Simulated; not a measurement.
# NbPt, a composed functional: a self-consistent calculation at fixed positions

Program: an electronic-structure code (development build), plane waves with its own PAW datasets. The cell is a known structure type with other elements put in, at an estimated volume. It was generated, and needn't be a real material.

## Input

Lengths are in Å, energies in eV and positions fractional. Keys for the starting density, mixing and convergence are left out.

```yaml
crystal:
  lattice:
    - [0.0, 2.5165, 2.5165]
    - [2.5165, 0.0, 2.5165]
    - [2.5165, 2.5165, 0.0]
  atoms:
    - { symbol: Nb, position: [0.0, 0.0, 0.0] }
    - { symbol: Pt, position: [0.5, 0.5, 0.5] }
kpoints:
  mp_grid: { grid: [6, 6, 6], shift: [0.0, 0.0, 0.0] }
magnetization:
  spin_polarized: false
scf:
  occupations: { method: fermi_dirac }
  lower_state_search: "off"
hamiltonian:
  pseudopotentials: { kind: paw }
  xc: { exchange: r2scan, correlation: pbe }
basis:
  ecutwfc: 500
```

## Result

- Free energy: -17097.3302 eV per cell, -8548.6651 eV per atom (its zero depends on the PAW datasets)
- Energy extrapolated to zero smearing: -17097.2956 eV per cell
- Valence electrons: 31
- k-points at the start of the run: 16
- Spin: not polarised

Electrons near each atom are the smooth valence density's integral over a sphere (radii in Å: Nb 1.40, Pt 1.40). The spheres may overlap, only waves up to 11 Å⁻¹ are summed, and the values aren't ionic charges.

| Atom | Electrons |
|---|---|
| Nb 1 | 11.77 |
| Pt 2 | 17.68 |

Long-wave Fourier components of the smooth valence density, as the integral over the cell of the density times exp(-iG·r), in electrons:

| h k l | d, Å | Re | Im |
|---|---|---|---|
| 0 0 1 | 2.906 | -4.05 | 0.00 |
| 0 1 0 | 2.906 | -4.05 | 0.00 |
| 1 0 0 | 2.906 | -4.05 | 0.00 |
| 1 1 1 | 2.906 | -4.05 | 0.00 |
| 0 1 1 | 2.517 | 14.4 | 0.00 |
| 1 0 1 | 2.517 | 14.4 | 0.00 |
| 1 1 0 | 2.517 | 14.4 | 0.00 |
| 0 1 -1 | 1.779 | 7.95 | 0.00 |
| 1 0 -1 | 1.779 | 7.95 | 0.00 |
| 1 1 2 | 1.779 | 7.95 | 0.00 |
| 1 2 1 | 1.779 | 7.95 | 0.00 |
| 1 -1 0 | 1.779 | 7.95 | 0.00 |
| 2 1 1 | 1.779 | 7.95 | 0.00 |
| 0 1 2 | 1.518 | -1.52 | 0.00 |

This state isn't known to be the ground state.
